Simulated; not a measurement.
# P2ZrH2O6, LDA: a self-consistent calculation at fixed positions

Program: an electronic-structure code (development build), plane waves with its own PAW datasets. The cell is a slab in vacuum. It was generated, and needn't be a real material.

## Input

Lengths are in Å, energies in eV and positions fractional. Keys for the starting density, mixing and convergence are left out.

```yaml
crystal:
  lattice:
    - [5.58635, 0.0, 0.0]
    - [-0.474494, -5.648734, 0.0]
    - [0.0, 0.0, 18.83354235]
  atoms:
    - { symbol: P, position: [0.06772, 0.266105, 0.52334099] }
    - { symbol: P, position: [0.533437, 0.689651, 0.44112433] }
    - { symbol: Zr, position: [0.529988, 0.973196, 0.6065039] }
    - { symbol: H, position: [0.0438, 0.525251, 0.52029083] }
    - { symbol: H, position: [0.544126, 0.426577, 0.43674019] }
    - { symbol: O, position: [0.812836, 0.219729, 0.56024658] }
    - { symbol: O, position: [0.05973, 0.185218, 0.44408309] }
    - { symbol: O, position: [0.272215, 0.166907, 0.55860334] }
    - { symbol: O, position: [0.782683, 0.797625, 0.3934961] }
    - { symbol: O, position: [0.561484, 0.784314, 0.50567519] }
    - { symbol: O, position: [0.311478, 0.794058, 0.40113257] }
kpoints:
  mp_grid: { grid: [3, 3, 1], shift: [0.0, 0.0, 0.0] }
magnetization:
  spin_polarized: false
scf:
  occupations: { method: fermi_dirac }
hamiltonian:
  pseudopotentials: { kind: paw }
  xc: lda
basis:
  ecutwfc: 420
```

## Result

- Free energy: -8884.4487 eV per cell, -807.6772 eV per atom (its zero depends on the PAW datasets)
- Energy extrapolated to zero smearing: -8884.2660 eV per cell
- Valence electrons: 60
- k-points at the start of the run: 5
- Spin: not polarised

Electrons near each atom are the smooth valence density's integral over a sphere (radii in Å: P 1.39, Zr 1.40, H 0.66, O 0.95). The spheres may overlap, only waves up to 11 Å⁻¹ are summed, and the values aren't ionic charges.

| Atom | Electrons |
|---|---|
| P 1 | 8.55 |
| P 2 | 8.68 |
| Zr 3 | 9.85 |
| H 4 | 0.67 |
| H 5 | 0.66 |
| O 6 | 5.76 |
| O 7 | 5.65 |
| O 8 | 5.92 |
| O 9 | 5.43 |
| O 10 | 6.08 |
| O 11 | 5.57 |

Long-wave Fourier components of the smooth valence density, as its integral over the cell times exp(-iG·r), in electrons:

| h k l | d, Å | Re | Im |
|---|---|---|---|
| 0 0 1 | 18.834 | -52.5 | 0.88 |
| 0 0 2 | 9.417 | 33.6 | -1.33 |
| 0 0 3 | 6.278 | -11.5 | 1.72 |
| 0 1 0 | 5.649 | 16.2 | 1.63 |
| 1 0 0 | 5.567 | -8.60 | 0.95 |
| 0 1 1 | 5.411 | -4.50 | 4.76 |
| 0 1 -1 | 5.411 | -22.0 | -4.75 |
| 1 0 1 | 5.338 | 5.77 | -4.86 |
| 1 0 -1 | 5.338 | 7.46 | 3.93 |
| 0 1 2 | 4.844 | -8.46 | -11.0 |
| 0 1 -2 | 4.844 | 20.3 | 3.59 |
| 1 0 2 | 4.792 | -0.39 | 5.80 |
| 1 0 -2 | 4.792 | -3.38 | -7.06 |
| 0 0 4 | 4.708 | -5.93 | -2.67 |

This state isn't known to be the ground state.
